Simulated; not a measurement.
# CH4, a composed functional: a self-consistent calculation at fixed positions

Program: an electronic-structure code (development build), plane waves with its own PAW datasets. The system is an isolated atom, molecule or cluster in a periodic box.

## Input

Lengths are in Å, energies in eV and positions fractional. Keys for the starting density, mixing and convergence are left out.

```yaml
crystal:
  lattice:
    - [9.56979, 0.0, 0.0]
    - [0.0, 9.592832, 0.0]
    - [0.0, 0.0, 9.717769]
  atoms:
    - { symbol: C, position: [0.481923952, 0.518470764, 0.508216222] }
    - { symbol: H, position: [0.417179771, 0.545806845, 0.410827086] }
    - { symbol: H, position: [0.45696085, 0.4161777, 0.531687504] }
    - { symbol: H, position: [0.43737794, 0.5838223, 0.589172914] }
    - { symbol: H, position: [0.582820229, 0.535036957, 0.504529906] }
kpoints:
  mp_grid: { grid: [1, 1, 1], shift: [0.0, 0.0, 0.0] }
magnetization:
  spin_polarized: false
scf:
  occupations: { method: fermi_dirac }
  lower_state_search: "off"
hamiltonian:
  pseudopotentials: { kind: paw }
  xc: { exchange: r2scan, correlation: pbe }
basis:
  ecutwfc: 500
```

## Result

- Free energy: -316.8309 eV per cell, -63.3662 eV per atom (its zero depends on the PAW datasets)
- Energy extrapolated to zero smearing: -316.8309 eV per cell
- Valence electrons: 8
- k-points at the start of the run: 1
- Spin: not polarised

Electrons near each atom are the smooth valence density's integral over a sphere (radii in Å: C 1.06, H 0.66). The spheres may overlap, only waves up to 11 Å⁻¹ are summed, and the values aren't ionic charges.

| Atom | Electrons |
|---|---|
| C 1 | 4.73 |
| H 2 | 0.80 |
| H 3 | 0.95 |
| H 4 | 0.88 |
| H 5 | 1.03 |

Long-wave Fourier components of the smooth valence density, as its integral over the cell times exp(-iG·r), in electrons:

| h k l | d, Å | Re | Im |
|---|---|---|---|
| 0 0 1 | 9.718 | -7.34 | 0.40 |
| 0 1 0 | 9.593 | -7.30 | 0.92 |
| 1 0 0 | 9.570 | -7.27 | -1.05 |
| 0 1 1 | 6.827 | 6.66 | -1.11 |
| 0 1 -1 | 6.827 | 6.75 | -0.46 |
| 1 0 1 | 6.819 | 6.69 | 0.49 |
| 1 0 -1 | 6.819 | 6.67 | 1.29 |
| 1 1 0 | 6.775 | 6.77 | 0.11 |
| 1 -1 0 | 6.775 | 6.51 | 1.72 |
| 1 1 1 | 5.558 | -6.15 | 0.24 |
| 1 1 -1 | 5.558 | -6.25 | -0.41 |
| 1 -1 1 | 5.558 | -6.05 | -1.14 |
| 1 -1 -1 | 5.558 | -5.99 | -1.78 |
| 0 0 2 | 4.859 | 5.67 | -0.70 |

This state isn't known to be the ground state.
